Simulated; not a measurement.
# HC, a composed functional: a self-consistent calculation at fixed positions

Program: an electronic-structure code (development build), plane waves with its own PAW datasets. The cell is a known structure type with other elements put in, then strained and with its atoms displaced. It was generated, and needn't be a real material.

## Input

Lengths are in Å, energies in eV and positions fractional. Keys for the starting density, mixing and convergence are left out.

```yaml
crystal:
  lattice:
    - [2.414408, 0.008936, -0.008284]
    - [-1.199465, 2.150131, 0.01109]
    - [-0.008088, 0.007833, 2.450704]
  atoms:
    - { symbol: H, position: [0.063347, 0.043795, 0.163877] }
    - { symbol: C, position: [0.591516, 0.268791, 0.544696] }
kpoints:
  mp_grid: { grid: [8, 8, 7], shift: [0.5, 0.5, 0.5] }
magnetization:
  spin_polarized: false
scf:
  occupations: { method: fermi_dirac }
  lower_state_search: "off"
hamiltonian:
  pseudopotentials: { kind: paw }
  xc: { exchange: r2scan, correlation: pbe }
basis:
  ecutwfc: 500
```

## Result

- Free energy: -262.1330 eV per cell, -131.0665 eV per atom (its zero depends on the PAW datasets)
- Energy extrapolated to zero smearing: -262.1261 eV per cell
- Valence electrons: 5
- k-points at the start of the run: 224
- Spin: not polarised

Electrons near each atom are the smooth valence density's integral over a sphere (radii in Å: H 0.66, C 1.06). The spheres may overlap, only waves up to 11 Å⁻¹ are summed, and the values aren't ionic charges.

| Atom | Electrons |
|---|---|
| H 1 | 0.58 |
| C 2 | 3.23 |

Long-wave Fourier components of the smooth valence density, as the integral over the cell of the density times exp(-iG·r), in electrons:

| h k l | d, Å | Re | Im |
|---|---|---|---|
| 0 0 1 | 2.451 | -1.33 | 0.05 |
| 0 1 0 | 2.155 | 0.22 | -1.38 |
| 1 0 0 | 2.113 | -0.68 | 0.49 |
| 1 -1 0 | 2.100 | -0.17 | -1.14 |
| 0 1 1 | 1.623 | 0.23 | 0.23 |
| 0 1 -1 | 1.613 | 0.08 | 0.70 |
| 1 0 -1 | 1.602 | 0.69 | -0.02 |
| 1 -1 -1 | 1.602 | 0.21 | 0.70 |
| 1 0 1 | 1.598 | 0.23 | -0.61 |
| 1 -1 1 | 1.587 | 0.38 | 0.12 |
| 1 1 0 | 1.238 | 0.16 | 0.01 |
| 1 -2 0 | 1.230 | 0.27 | -0.03 |
| 0 0 2 | 1.225 | 0.02 | -0.13 |
| 2 -1 0 | 1.207 | 0.17 | -0.01 |

This state isn't known to be the ground state.
